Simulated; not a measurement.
# Cs2Pd2Cl6, PBE: a self-consistent calculation at fixed positions

Program: an electronic-structure code (development build), plane waves with its own PAW datasets. The cell is a known structure type with other elements put in, then strained and with its atoms displaced. It was generated, and needn't be a real material.

## Input

Lengths are in Å, energies in eV and positions fractional. Keys for the starting density, mixing and convergence are left out.

```yaml
crystal:
  lattice:
    - [3.368225, 6.155908, -0.013397]
    - [-3.625084, 6.304206, 0.040699]
    - [-0.0449, 0.013083, 6.041023]
  atoms:
    - { symbol: Cs, position: [0.337746, 0.329024, 0.761178] }
    - { symbol: Cs, position: [0.669834, 0.678332, 0.247669] }
    - { symbol: Pd, position: [0.992834, 0.995799, 0.9876] }
    - { symbol: Pd, position: [0.994248, 7.1e-05, 0.503668] }
    - { symbol: Cl, position: [0.152462, 0.149158, 0.244716] }
    - { symbol: Cl, position: [0.844665, 0.315094, 0.75926] }
    - { symbol: Cl, position: [0.679925, 0.158209, 0.242592] }
    - { symbol: Cl, position: [0.82649, 0.836331, 0.749786] }
    - { symbol: Cl, position: [0.160086, 0.678301, 0.262398] }
    - { symbol: Cl, position: [0.323489, 0.828481, 0.751968] }
kpoints:
  mp_grid: { grid: [3, 3, 3], shift: [0.0, 0.0, 0.5] }
magnetization:
  spin_polarized: false
scf:
  occupations: { method: fermi_dirac }
  lower_state_search: "off"
hamiltonian:
  pseudopotentials: { kind: paw }
  xc: pbe
basis:
  ecutwfc: 420
```

## Result

- Free energy: -31774.1221 eV per cell, -3177.4122 eV per atom (its zero depends on the PAW datasets)
- Energy extrapolated to zero smearing: -31773.9662 eV per cell
- Valence electrons: 96
- k-points at the start of the run: 14
- Spin: not polarised

Electrons near each atom are the smooth valence density's integral over a sphere (radii in Å: Cs 1.40, Pd 1.40, Cl 1.28). The spheres may overlap, only waves up to 11 Å⁻¹ are summed, and the values aren't ionic charges.

| Atom | Electrons |
|---|---|
| Cs 1 | 6.69 |
| Cs 2 | 6.69 |
| Pd 3 | 17.24 |
| Pd 4 | 17.21 |
| Cl 5 | 6.23 |
| Cl 6 | 6.24 |
| Cl 7 | 6.24 |
| Cl 8 | 6.22 |
| Cl 9 | 6.21 |
| Cl 10 | 6.23 |

Long-wave Fourier components of the smooth valence density, as its integral over the cell times exp(-iG·r), in electrons:

| h k l | d, Å | Re | Im |
|---|---|---|---|
| 1 1 0 | 6.226 | 32.7 | 1.73 |
| 0 1 0 | 6.206 | 33.6 | 1.03 |
| 0 0 1 | 6.040 | 0.93 | 1.58 |
| 1 0 0 | 5.988 | 32.6 | 1.80 |
| 0 1 1 | 4.362 | 1.22 | -0.08 |
| 1 1 1 | 4.344 | -1.07 | 1.31 |
| 1 1 -1 | 4.327 | 0.59 | -0.99 |
| 0 1 -1 | 4.296 | -1.05 | -1.47 |
| 1 0 -1 | 4.276 | -1.06 | -0.22 |
| 1 0 1 | 4.229 | 0.32 | 1.17 |
| 1 2 0 | 3.636 | 25.7 | 0.20 |
| 2 1 0 | 3.505 | 25.1 | 0.12 |
| 1 -1 0 | 3.494 | 25.0 | 1.63 |
| 1 2 1 | 3.131 | -0.86 | 1.70 |

This state isn't known to be the ground state.
